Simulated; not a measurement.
# SeHo, PBE: a self-consistent calculation at fixed positions

Program: an electronic-structure code (development build), plane waves with its own PAW datasets. The cell is a known structure type with other elements put in, then strained and with its atoms displaced. It was generated, and needn't be a real material.

## Input

Lengths are in Å, energies in eV and positions fractional. Keys for the starting density, mixing and convergence are left out.

```yaml
crystal:
  lattice:
    - [-0.038747, 2.822431, 2.880902]
    - [2.785015, 8.0e-06, 2.842147]
    - [2.748127, 2.746789, 0.036896]
  atoms:
    - { symbol: Se, position: [0.509871, 0.478171, 0.520817] }
    - { symbol: Ho, position: [0.949237, 0.085936, 0.002464] }
kpoints:
  mp_grid: { grid: [6, 6, 6], shift: [0.0, 0.5, 0.0] }
magnetization:
  spin_polarized: false
scf:
  occupations: { method: fermi_dirac }
  lower_state_search: "off"
hamiltonian:
  pseudopotentials: { kind: paw }
  xc: pbe
basis:
  ecutwfc: 420
```

## Result

- Free energy: -16789.4348 eV per cell, -8394.7174 eV per atom (its zero depends on the PAW datasets)
- Energy extrapolated to zero smearing: -16789.1152 eV per cell
- Valence electrons: 37
- k-points at the start of the run: 108
- Spin: not polarised

Electrons near each atom are the smooth valence density's integral over a sphere (radii in Å: Se 1.40, Ho 1.40). The spheres may overlap, only waves up to 11 Å⁻¹ are summed, and the values aren't ionic charges.

| Atom | Electrons |
|---|---|
| Se 1 | 15.35 |
| Ho 2 | 19.19 |

Long-wave Fourier components of the smooth valence density, as its integral over the cell times exp(-iG·r), in electrons:

| h k l | d, Å | Re | Im |
|---|---|---|---|
| 1 0 0 | 3.297 | 2.16 | 5.28 |
| 0 1 0 | 3.237 | 0.91 | -8.98 |
| 1 1 1 | 3.236 | 2.45 | -2.72 |
| 0 0 1 | 3.180 | 2.90 | 1.27 |
| 1 1 0 | 2.842 | 23.3 | -2.08 |
| 0 1 1 | 2.785 | 21.4 | -6.73 |
| 1 0 1 | 2.783 | 22.5 | 1.86 |
| 2 1 1 | 2.016 | 17.3 | -0.14 |
| 1 -1 0 | 1.996 | 13.7 | 5.57 |
| 1 0 -1 | 1.989 | 16.5 | 3.60 |
| 1 2 1 | 1.989 | 14.4 | -5.93 |
| 0 1 -1 | 1.962 | 15.3 | -2.59 |
| 1 1 2 | 1.942 | 16.2 | -3.66 |
| 2 1 0 | 1.725 | 1.09 | 0.70 |

This state isn't known to be the ground state.
